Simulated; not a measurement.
# Ta2In6Ag2, a composed functional: a self-consistent calculation at fixed positions

Program: an electronic-structure code (development build), plane waves with its own PAW datasets. The cell is a known structure type with other elements put in, then strained and with its atoms displaced. It was generated, and needn't be a real material.

## Input

Lengths are in Å, energies in eV and positions fractional. Keys for the starting density, mixing and convergence are left out.

```yaml
crystal:
  lattice:
    - [3.452261, 0.012394, 0.050172]
    - [1.700316, -7.223428, 0.033441]
    - [-0.115171, 0.009208, -7.716951]
  atoms:
    - { symbol: Ta, position: [0.27356, 0.480761, 0.753591] }
    - { symbol: Ta, position: [0.741963, 0.530446, 0.262397] }
    - { symbol: In, position: [0.856781, 0.21618, 0.757682] }
    - { symbol: In, position: [0.123528, 0.7848, 0.245741] }
    - { symbol: Ag, position: [0.025909, 0.984089, 0.479295] }
    - { symbol: Ag, position: [0.997994, 0.010543, 0.025609] }
    - { symbol: In, position: [0.698519, 0.657828, 0.57179] }
    - { symbol: In, position: [0.286055, 0.358224, 0.061492] }
    - { symbol: In, position: [0.322962, 0.3466, 0.429771] }
    - { symbol: In, position: [0.698789, 0.648591, 0.933068] }
kpoints:
  mp_grid: { grid: [5, 3, 3], shift: [0.0, 0.0, 0.0] }
magnetization:
  spin_polarized: false
scf:
  occupations: { method: fermi_dirac }
  lower_state_search: "off"
hamiltonian:
  pseudopotentials: { kind: paw }
  xc: { exchange: { slater: 0.71, b88: 0.29 }, correlation: lyp }
basis:
  ecutwfc: 420
```

## Result

- Free energy: -67058.6965 eV per cell, -6705.8696 eV per atom (its zero depends on the PAW datasets)
- Energy extrapolated to zero smearing: -67058.5835 eV per cell
- Valence electrons: 142
- k-points at the start of the run: 23
- Spin: not polarised

Electrons near each atom are the smooth valence density's integral over a sphere (radii in Å: Ta 1.40, In 1.40, Ag 1.40). The spheres may overlap, only waves up to 11 Å⁻¹ are summed, and the values aren't ionic charges.

| Atom | Electrons |
|---|---|
| Ta 1 | 12.00 |
| Ta 2 | 11.97 |
| In 3 | 11.88 |
| In 4 | 12.22 |
| Ag 5 | 18.22 |
| Ag 6 | 18.23 |
| In 7 | 12.00 |
| In 8 | 11.99 |
| In 9 | 11.94 |
| In 10 | 12.01 |

Long-wave Fourier components of the smooth valence density, as its integral over the cell times exp(-iG·r), in electrons:

| h k l | d, Å | Re | Im |
|---|---|---|---|
| 0 0 1 | 7.714 | 0.58 | -4.64 |
| 0 1 0 | 7.229 | -9.85 | 1.86 |
| 0 1 -1 | 5.282 | -10.3 | 1.90 |
| 0 1 1 | 5.269 | 9.22 | -8.04 |
| 0 0 2 | 3.857 | 16.8 | 1.59 |
| 0 2 0 | 3.615 | 16.5 | 0.36 |
| 0 1 -2 | 3.407 | 22.9 | 2.14 |
| 0 1 2 | 3.400 | 26.2 | -2.66 |
| 1 0 0 | 3.362 | 25.8 | -1.09 |
| 1 1 0 | 3.351 | 21.6 | -0.16 |
| 0 2 -1 | 3.276 | -14.0 | -0.06 |
| 0 2 1 | 3.270 | 15.9 | -8.18 |
| 1 0 -1 | 3.115 | 12.0 | 6.17 |
| 1 1 -1 | 3.107 | -4.32 | 2.61 |

This state isn't known to be the ground state.
